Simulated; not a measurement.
# Ag4Na2, r2SCAN: a self-consistent calculation at fixed positions

Program: an electronic-structure code (development build), plane waves with its own PAW datasets. The cell is a known structure type with other elements put in, at an estimated volume, with no exact symmetry. It was generated, and needn't be a real material.

## Input

Lengths are in Å, energies in eV and positions fractional. Keys for the starting density, mixing and convergence are left out.

```yaml
crystal:
  lattice:
    - [0.0097903, 4.0166257, 4.10689036]
    - [3.98444857, 0.01963463, 4.09704504]
    - [4.02137779, 4.0437106, -0.0172946]
  atoms:
    - { symbol: Ag, position: [0.634711, 0.61987, 0.641803] }
    - { symbol: Ag, position: [0.121851, 0.635423, 0.631639] }
    - { symbol: Ag, position: [0.604082, 0.648354, 0.100516] }
    - { symbol: Ag, position: [0.644237, 0.056238, 0.67374] }
    - { symbol: Na, position: [0.983667, 0.030296, 0.954232] }
    - { symbol: Na, position: [0.226762, 0.271262, 0.237358] }
kpoints:
  mp_grid: { grid: [4, 4, 4], shift: [0.5, 0.5, 0.5] }
magnetization:
  spin_polarized: false
scf:
  occupations: { method: cold, width: 0.1172 }
  lower_state_search: "off"
hamiltonian:
  pseudopotentials: { kind: paw }
  xc: r2scan
basis:
  ecutwfc: 500
```

## Result

- Free energy: -33392.4538 eV per cell, -5565.4090 eV per atom (its zero depends on the PAW datasets)
- Energy extrapolated to zero smearing: -33392.4541 eV per cell
- Valence electrons: 94
- k-points at the start of the run: 32
- Spin: not polarised

Electrons near each atom are the smooth valence density's integral over a sphere (radii in Å: Ag 1.40, Na 1.40). The spheres may overlap, only waves up to 11 Å⁻¹ are summed, and the values aren't ionic charges.

| Atom | Electrons |
|---|---|
| Ag 1 | 18.11 |
| Ag 2 | 18.09 |
| Ag 3 | 18.17 |
| Ag 4 | 18.22 |
| Na 5 | 8.27 |
| Na 6 | 8.23 |

Long-wave Fourier components of the smooth valence density, as its integral over the cell times exp(-iG·r), in electrons:

| h k l | d, Å | Re | Im |
|---|---|---|---|
| 0 0 1 | 4.699 | -7.30 | 23.4 |
| 1 1 1 | 4.673 | -13.5 | -15.4 |
| 1 0 0 | 4.657 | -12.7 | 16.2 |
| 0 1 0 | 4.641 | -10.1 | 21.0 |
| 1 1 0 | 4.111 | -4.61 | -1.47 |
| 1 0 1 | 4.020 | -13.0 | 2.11 |
| 0 1 1 | 3.998 | -4.68 | 1.11 |
| 0 1 -1 | 2.877 | 15.8 | -7.60 |
| 1 0 -1 | 2.876 | 12.8 | 1.56 |
| 2 1 1 | 2.872 | 12.3 | 8.51 |
| 1 2 1 | 2.856 | 14.1 | -6.07 |
| 1 1 2 | 2.851 | 12.4 | -1.63 |
| 1 -1 0 | 2.818 | 13.8 | 11.1 |
| 1 1 -1 | 2.476 | 21.4 | -19.5 |

This state isn't known to be the ground state.
